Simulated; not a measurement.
# Eu2Mn2As2F2, a composed functional: a self-consistent calculation at fixed positions

Program: an electronic-structure code (development build), plane waves with its own PAW datasets. The cell is a known structure type with other elements put in, then strained and with its atoms displaced. It was generated, and needn't be a real material.

## Input

Lengths are in Å, energies in eV and positions fractional. Keys for the starting density, mixing and convergence are left out.

```yaml
crystal:
  lattice:
    - [4.280615, 0.050616, 0.002653]
    - [0.050616, 3.968137, -0.099606]
    - [0.005893, -0.221269, 8.937323]
  atoms:
    - { symbol: Eu, position: [0.580929, 0.018009, 0.187871] }
    - { symbol: Eu, position: [0.063932, 0.407954, 0.815288] }
    - { symbol: Mn, position: [0.022333, 0.027157, 0.468087] }
    - { symbol: Mn, position: [0.511616, 0.437063, 0.486203] }
    - { symbol: As, position: [0.054138, 0.481777, 0.377724] }
    - { symbol: As, position: [0.472946, 0.998593, 0.646973] }
    - { symbol: F, position: [0.03025, 0.985573, 0.003199] }
    - { symbol: F, position: [0.510575, 0.504319, 0.973962] }
kpoints:
  mp_grid: { grid: [4, 5, 2], shift: [0.5, 0.0, 0.0] }
magnetization:
  spin_polarized: false
scf:
  occupations: { method: fermi_dirac }
  lower_state_search: "off"
hamiltonian:
  pseudopotentials: { kind: paw }
  xc:
    exchange: { pbe: { weight: 1.0, kappa: 0.845, mu: 0.1225 } }
    correlation: lyp
basis:
  ecutwfc: 420
```

## Result

- Free energy: -36222.5286 eV per cell, -4527.8161 eV per atom (its zero depends on the PAW datasets)
- Energy extrapolated to zero smearing: -36221.5779 eV per cell
- Valence electrons: 108
- k-points at the start of the run: 20
- Spin: not polarised

Electrons near each atom are the smooth valence density's integral over a sphere (radii in Å: Eu 1.40, Mn 1.40, As 1.40, F 0.96). The spheres may overlap, only waves up to 11 Å⁻¹ are summed, and the values aren't ionic charges.

| Atom | Electrons |
|---|---|
| Eu 1 | 14.66 |
| Eu 2 | 14.69 |
| Mn 3 | 15.12 |
| Mn 4 | 14.86 |
| As 5 | 14.92 |
| As 6 | 14.27 |
| F 7 | 6.66 |
| F 8 | 6.66 |

Long-wave Fourier components of the smooth valence density, as its integral over the cell times exp(-iG·r), in electrons:

| h k l | d, Å | Re | Im |
|---|---|---|---|
| 0 0 1 | 8.929 | -21.5 | -1.76 |
| 0 0 2 | 4.465 | 15.6 | 9.74 |
| 1 0 0 | 4.280 | -0.17 | -6.57 |
| 0 1 0 | 3.964 | 2.73 | -15.1 |
| 1 0 1 | 3.863 | 7.67 | 4.32 |
| 1 0 -1 | 3.856 | -8.31 | 4.33 |
| 0 1 -1 | 3.692 | -1.44 | 9.78 |
| 0 1 1 | 3.558 | 3.86 | 0.65 |
| 1 0 2 | 3.093 | 10.7 | 30.6 |
| 1 0 -2 | 3.086 | -5.73 | -34.1 |
| 0 1 -2 | 3.040 | -10.0 | 31.6 |
| 0 0 3 | 2.976 | -9.82 | -9.61 |
| 1 1 0 | 2.944 | -6.16 | 3.40 |
| 0 1 2 | 2.893 | 1.48 | -31.7 |

This state isn't known to be the ground state.
